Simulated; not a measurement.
# Si4Hf4Ga4, PBE: a self-consistent calculation at fixed positions

Program: an electronic-structure code (development build), plane waves with its own PAW datasets. The cell is a known structure type with other elements put in, at an estimated volume. It was generated, and needn't be a real material.

## Input

Lengths are in Å, energies in eV and positions fractional. Keys for the starting density, mixing and convergence are left out.

```yaml
crystal:
  lattice:
    - [6.641631, 0.0, 0.0]
    - [0.0, 3.937923, 0.0]
    - [0.0, 0.0, 7.612168]
  atoms:
    - { symbol: Si, position: [0.7573, 0.25, 0.6223] }
    - { symbol: Si, position: [0.7427, 0.75, 0.1223] }
    - { symbol: Si, position: [0.2573, 0.25, 0.8777] }
    - { symbol: Si, position: [0.2427, 0.75, 0.3777] }
    - { symbol: Hf, position: [0.0257, 0.25, 0.1779] }
    - { symbol: Hf, position: [0.4743, 0.75, 0.6779] }
    - { symbol: Hf, position: [0.5257, 0.25, 0.3221] }
    - { symbol: Hf, position: [0.9743, 0.75, 0.8221] }
    - { symbol: Ga, position: [0.1448, 0.25, 0.5631] }
    - { symbol: Ga, position: [0.3552, 0.75, 0.0631] }
    - { symbol: Ga, position: [0.6448, 0.25, 0.9369] }
    - { symbol: Ga, position: [0.8552, 0.75, 0.4369] }
kpoints:
  mp_grid: { grid: [3, 5, 3], shift: [0.0, 0.0, 0.0] }
magnetization:
  spin_polarized: false
scf:
  occupations: { method: tetrahedron }
  lower_state_search: "off"
hamiltonian:
  pseudopotentials: { kind: paw }
  xc: pbe
basis:
  ecutwfc: 420
```

## Result

- Free energy: -80564.5198 eV per cell, -6713.7100 eV per atom (its zero depends on the PAW datasets)
- Valence electrons: 172
- k-points at the start of the run: 12
- Spin: not polarised

Electrons near each atom are the smooth valence density's integral over a sphere (radii in Å: Si 1.40, Hf 1.40, Ga 1.40). The spheres may overlap, only waves up to 11 Å⁻¹ are summed, and the values aren't ionic charges.

| Atom | Electrons |
|---|---|
| Si 1 | 3.69 |
| Si 2 | 3.69 |
| Si 3 | 3.69 |
| Si 4 | 3.69 |
| Hf 5 | 24.04 |
| Hf 6 | 24.04 |
| Hf 7 | 24.04 |
| Hf 8 | 24.04 |
| Ga 9 | 12.33 |
| Ga 10 | 12.33 |
| Ga 11 | 12.33 |
| Ga 12 | 12.33 |

Long-wave Fourier components of the smooth valence density, as its integral over the cell times exp(-iG·r), in electrons:

| h k l | d, Å | Re | Im |
|---|---|---|---|
| 1 0 1 | 5.005 | 12.6 | 0.00 |
| 1 0 -1 | 5.005 | 12.6 | 0.00 |
| 0 0 2 | 3.806 | -20.3 | 0.00 |
| 0 1 1 | 3.498 | -49.0 | 0.00 |
| 0 1 -1 | 3.498 | 49.0 | 0.00 |
| 2 0 0 | 3.321 | 55.0 | 0.00 |
| 1 0 2 | 3.302 | -25.3 | 0.00 |
| 1 0 -2 | 3.302 | 25.3 | 0.00 |
| 1 1 1 | 3.095 | 18.5 | 0.00 |
| 1 1 -1 | 3.095 | 18.5 | 0.00 |
| 1 -1 1 | 3.095 | -18.5 | 0.00 |
| 1 -1 -1 | 3.095 | -18.5 | 0.00 |
| 2 0 1 | 3.044 | -6.54 | 0.00 |
| 2 0 -1 | 3.044 | 6.54 | 0.00 |

This state isn't known to be the ground state.
